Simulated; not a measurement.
# Rh3BGd, PBE +U: a self-consistent calculation at fixed positions

Program: an electronic-structure code (development build), plane waves with its own PAW datasets. The cell is strained, with displaced atoms. It was generated, and needn't be a real material.

## Input

Lengths are in Å, energies in eV and positions fractional. Keys for the starting density, mixing and convergence are left out.

```yaml
crystal:
  lattice:
    - [4.163182, -0.001146, -0.010074]
    - [-0.001146, 4.133221, 0.011743]
    - [-0.010074, 0.011743, 4.194249]
  atoms:
    - { symbol: Rh, position: [0.001399, 0.499669, 0.501448], spin: 1.0 }
    - { symbol: Rh, position: [0.504487, 0.991019, 0.494617], spin: -1.0 }
    - { symbol: Rh, position: [0.495408, 0.500862, 0.003034], spin: 1.0 }
    - { symbol: B, position: [0.496186, 0.500511, 0.510596], spin: 0.0 }
    - { symbol: Gd, position: [0.001553, 0.999804, 0.003277], spin: -7.0 }
kpoints:
  mp_grid: { grid: [4, 4, 4], shift: [0.0, 0.5, 0.0] }
magnetization:
  spin_polarized: true
scf:
  occupations: { method: fermi_dirac }
hamiltonian:
  pseudopotentials: { kind: paw }
  xc: pbe
  hubbard:
    projectors: all-electron-ortho-atomic
    sites: [{ species: Gd, l: f, u_eff: 7.5 }]
basis:
  ecutwfc: 420
```

## Result

- Free energy: -28700.2340 eV per cell, -5740.0468 eV per atom (its zero depends on the PAW datasets)
- Energy extrapolated to zero smearing: -28700.1772 eV per cell
- Valence electrons: 72
- k-points at the start of the run: 32
- Spin: collinear
- Total spin moment of the cell: about -7.0 μB

Electrons near each atom are the smooth valence density's integral over a sphere (radii in Å: Rh 1.40, B 1.15, Gd 1.40). The spheres may overlap, only waves up to 11 Å⁻¹ are summed, and the values aren't ionic charges. The spin moments are the program's own, from other spheres that don't overlap.

| Atom | Electrons | Spin moment, μB |
|---|---|---|
| Rh 1 | 16.53 | 0.07 |
| Rh 2 | 16.55 | 0.07 |
| Rh 3 | 16.51 | 0.07 |
| B 4 | 3.49 | 0.00 |
| Gd 5 | 15.87 | -7.04 |

Eigenvalues of the Hubbard occupation matrices (spin up; spin down):

- Gd 5 4f: 0.00 0.00 0.00 0.00 0.01 0.01 0.01; 1.00 1.00 1.00 1.00 1.00 1.00 1.00

Long-wave Fourier components of the smooth valence density, as its integral over the cell times exp(-iG·r), in electrons:

| h k l | d, Å | Re | Im |
|---|---|---|---|
| 0 0 1 | 4.194 | -2.09 | -0.72 |
| 1 0 0 | 4.163 | -2.08 | -0.30 |
| 0 1 0 | 4.133 | -2.10 | 0.82 |
| 1 0 -1 | 2.962 | 0.96 | -0.93 |
| 0 1 1 | 2.952 | 1.01 | -1.08 |
| 1 0 1 | 2.948 | 0.96 | -0.23 |
| 0 1 -1 | 2.936 | 0.96 | 0.04 |
| 1 -1 0 | 2.934 | 0.99 | 1.30 |
| 1 1 0 | 2.932 | 0.96 | -0.04 |
| 1 -1 -1 | 2.413 | 33.1 | -0.60 |
| 1 1 1 | 2.404 | 33.0 | 0.24 |
| 1 1 -1 | 2.403 | 33.0 | 0.36 |
| 1 -1 1 | 2.396 | 32.9 | -0.71 |
| 0 0 2 | 2.097 | 28.9 | -0.29 |

This state isn't known to be the ground state.
